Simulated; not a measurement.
# RbF3V, a composed functional: a self-consistent calculation at fixed positions

Program: an electronic-structure code (development build), plane waves with its own PAW datasets. The cell is strained, with displaced atoms. It was generated, and needn't be a real material.

## Input

Lengths are in Å, energies in eV and positions fractional. Keys for the starting density, mixing and convergence are left out.

```yaml
crystal:
  lattice:
    - [4.14881, 0.00036, -0.008179]
    - [0.00036, 4.124718, -0.020996]
    - [-0.008179, -0.020996, 4.133565]
  atoms:
    - { symbol: Rb, position: [0.002584, 0.003239, 0.975969] }
    - { symbol: F, position: [0.478589, 0.503241, 0.00914] }
    - { symbol: F, position: [0.998766, 0.497513, 0.495827] }
    - { symbol: F, position: [0.488338, 0.000946, 0.49123] }
    - { symbol: V, position: [0.507983, 0.489505, 0.502681], spin: 2.0 }
kpoints:
  mp_grid: { grid: [3, 3, 3], shift: [0, 0, 0] }
magnetization:
  spin_polarized: true
scf:
  occupations: { method: gaussian, width: 0.0265 }
hamiltonian:
  pseudopotentials: { kind: paw }
  xc:
    exchange: pbe
    correlation: pbe
    exx: { coeff: 0.126, omega: 0.24 }
basis:
  ecutwfc: 420
```

## Result

The hybrid ran on the mesh above. Its free energy and density were then corrected to a 4×5×4 mesh, by adding the change that a PBE run showed between the two meshes.

- Free energy: -8610.6517 eV per cell, -1722.1303 eV per atom (its zero depends on the PAW datasets)
- Valence electrons: 43
- k-points at the start of the run: 14
- Spin: collinear
- Total spin moment of the cell: about 3.0 μB

Electrons near each atom are the smooth valence density's integral over a sphere (radii in Å: Rb 1.40, F 0.96, V 1.40). The spheres may overlap, only waves up to 11 Å⁻¹ are summed, and the values aren't ionic charges. The spin moments are the program's own, from other spheres that don't overlap.

| Atom | Electrons | Spin moment, μB |
|---|---|---|
| Rb 1 | 7.50 | 0.00 |
| F 2 | 6.76 | 0.03 |
| F 3 | 6.76 | 0.03 |
| F 4 | 6.77 | 0.03 |
| V 5 | 12.36 | 2.19 |

Long-wave Fourier components of the smooth valence density, as its integral over the cell times exp(-iG·r), in electrons:

| h k l | d, Å | Re | Im |
|---|---|---|---|
| 1 0 0 | 4.149 | -10.4 | -0.84 |
| 0 0 1 | 4.133 | -10.5 | 0.17 |
| 0 1 0 | 4.125 | -10.4 | -0.78 |
| 0 1 -1 | 2.935 | 6.78 | 0.07 |
| 1 0 -1 | 2.934 | 6.90 | -1.80 |
| 1 1 0 | 2.925 | 6.81 | 0.11 |
| 1 -1 0 | 2.925 | 6.72 | -0.50 |
| 1 0 1 | 2.922 | 6.74 | 0.08 |
| 0 1 1 | 2.905 | 6.75 | 1.31 |
| 1 1 -1 | 2.399 | 10.0 | 0.09 |
| 1 -1 1 | 2.393 | 10.1 | 2.59 |
| 1 -1 -1 | 2.383 | 9.95 | 1.25 |
| 1 1 1 | 2.377 | 9.96 | 1.42 |
| 2 0 0 | 2.074 | 20.4 | 1.10 |

This state isn't known to be the ground state.
